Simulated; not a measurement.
# Li3YBi2, a composed functional: a self-consistent calculation at fixed positions

Program: an electronic-structure code (development build), plane waves with its own PAW datasets. The cell is a known structure type with other elements put in, at an estimated volume. It was generated, and needn't be a real material.

## Input

Lengths are in Å, energies in eV and positions fractional. Keys for the starting density, mixing and convergence are left out.

```yaml
crystal:
  lattice:
    - [2.33744, 4.048561, 0.0]
    - [-2.33744, 4.048561, 0.0]
    - [0.0, 0.0, 7.418066]
  atoms:
    - { symbol: Li, position: [0.3333, 0.3334, 0.648] }
    - { symbol: Li, position: [0.6667, 0.6666, 0.352] }
    - { symbol: Li, position: [0.0, 0.0, 0.5] }
    - { symbol: "Y", position: [0.0, 0.0, 0.0] }
    - { symbol: Bi, position: [0.3333, 0.3334, 0.24792] }
    - { symbol: Bi, position: [0.6667, 0.6666, 0.75208] }
kpoints:
  mp_grid: { grid: [5, 5, 3], shift: [0.0, 0.0, 0.0] }
magnetization:
  spin_polarized: false
scf:
  occupations: { method: fermi_dirac }
  lower_state_search: "off"
hamiltonian:
  pseudopotentials: { kind: paw }
  xc: { exchange: r2scan, correlation: pbesol }
basis:
  ecutwfc: 500
```

## Result

- Free energy: -29339.9480 eV per cell, -4889.9913 eV per atom (its zero depends on the PAW datasets)
- Energy extrapolated to zero smearing: -29339.9444 eV per cell
- Valence electrons: 50
- k-points at the start of the run: 24
- Spin: not polarised

Electrons near each atom are the smooth valence density's integral over a sphere (radii in Å: Li 1.40, Y 1.40, Bi 1.40). The spheres may overlap, only waves up to 11 Å⁻¹ are summed, and the values aren't ionic charges.

| Atom | Electrons |
|---|---|
| Li 1 | 2.70 |
| Li 2 | 2.70 |
| Li 3 | 2.44 |
| Y 4 | 8.68 |
| Bi 5 | 13.06 |
| Bi 6 | 13.06 |

Long-wave Fourier components of the smooth valence density, as its integral over the cell times exp(-iG·r), in electrons:

| h k l | d, Å | Re | Im |
|---|---|---|---|
| 0 0 1 | 7.418 | 3.90 | 0.00 |
| 0 1 0 | 4.049 | -3.66 | 0.00 |
| 1 0 0 | 4.049 | -3.64 | 0.00 |
| 1 1 0 | 4.049 | -3.64 | 0.00 |
| 0 0 2 | 3.709 | -12.3 | 0.00 |
| 0 1 1 | 3.554 | -8.27 | 0.00 |
| 0 1 -1 | 3.554 | 18.8 | 0.00 |
| 1 0 1 | 3.554 | -8.28 | 0.00 |
| 1 0 -1 | 3.554 | 18.8 | 0.00 |
| 1 1 1 | 3.554 | 18.8 | 0.00 |
| 1 1 -1 | 3.554 | -8.28 | 0.00 |
| 0 1 2 | 2.735 | 10.7 | 0.00 |
| 0 1 -2 | 2.735 | 17.1 | 0.00 |
| 1 0 2 | 2.735 | 10.7 | 0.00 |

This state isn't known to be the ground state.
